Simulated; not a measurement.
# P2Hf3K3, r2SCANh: a self-consistent calculation at fixed positions

Program: an electronic-structure code (development build), plane waves with its own PAW datasets. The cell is a known structure type with other elements put in, at an estimated volume. It was generated, and needn't be a real material.

## Input

Lengths are in Å, energies in eV and positions fractional. Keys for the starting density, mixing and convergence are left out.

```yaml
crystal:
  lattice:
    - [2.945686, 5.102072, 0.0]
    - [-2.945686, 5.102072, 0.0]
    - [0.0, -3.401381, 6.842364]
  atoms:
    - { symbol: P, position: [0.7434, 0.7434, 0.2302] }
    - { symbol: P, position: [0.2566, 0.2566, 0.7698] }
    - { symbol: Hf, position: [0.5, 0.5, 0.0] }
    - { symbol: Hf, position: [0.0, 0.5, 0.0] }
    - { symbol: Hf, position: [0.5, 0.0, 0.0] }
    - { symbol: K, position: [0.5, 0.5, 0.5] }
    - { symbol: K, position: [0.0925, 0.0925, 0.2775] }
    - { symbol: K, position: [0.9075, 0.9075, 0.7225] }
kpoints:
  mp_grid: { grid: [2, 2, 2], shift: [0, 0, 0] }
magnetization:
  spin_polarized: false
scf:
  occupations: { method: fermi_dirac }
hamiltonian:
  pseudopotentials: { kind: paw }
  xc: r2scanh
basis:
  ecutwfc: 500
```

## Result

The hybrid ran on the mesh above. Its free energy and density were then corrected to a 4×4×3 mesh, by adding the change that an r2SCAN run showed between the two meshes.

- Free energy: -53336.7567 eV per cell, -6667.0946 eV per atom (its zero depends on the PAW datasets)
- Valence electrons: 115
- k-points at the start of the run: 4
- Spin: not polarised

Electrons near each atom are the smooth valence density's integral over a sphere (radii in Å: P 1.39, Hf 1.40, K 1.40). The spheres may overlap, only waves up to 11 Å⁻¹ are summed, and the values aren't ionic charges.

| Atom | Electrons |
|---|---|
| P 1 | 5.20 |
| P 2 | 5.20 |
| Hf 3 | 24.39 |
| Hf 4 | 24.39 |
| Hf 5 | 24.39 |
| K 6 | 7.85 |
| K 7 | 7.91 |
| K 8 | 7.91 |

Long-wave Fourier components of the smooth valence density, as its integral over the cell times exp(-iG·r), in electrons:

| h k l | d, Å | Re | Im |
|---|---|---|---|
| 0 0 1 | 6.842 | 62.1 | 0.00 |
| 0 1 0 | 4.951 | -17.7 | 0.00 |
| 1 0 0 | 4.951 | -17.7 | 0.00 |
| 1 1 -1 | 4.951 | -17.7 | 0.00 |
| 0 1 -1 | 4.569 | -16.1 | 0.00 |
| 1 0 -1 | 4.569 | -16.1 | 0.00 |
| 1 1 0 | 4.569 | -16.1 | 0.00 |
| 0 1 1 | 3.618 | -16.5 | 0.00 |
| 1 0 1 | 3.618 | -16.5 | 0.00 |
| 1 1 -2 | 3.618 | -16.5 | 0.00 |
| 0 0 2 | 3.421 | 47.2 | 0.00 |
| 0 1 -2 | 3.199 | -34.6 | 0.00 |
| 1 0 -2 | 3.199 | -34.6 | 0.00 |
| 1 1 1 | 3.199 | -34.6 | 0.00 |

This state isn't known to be the ground state.
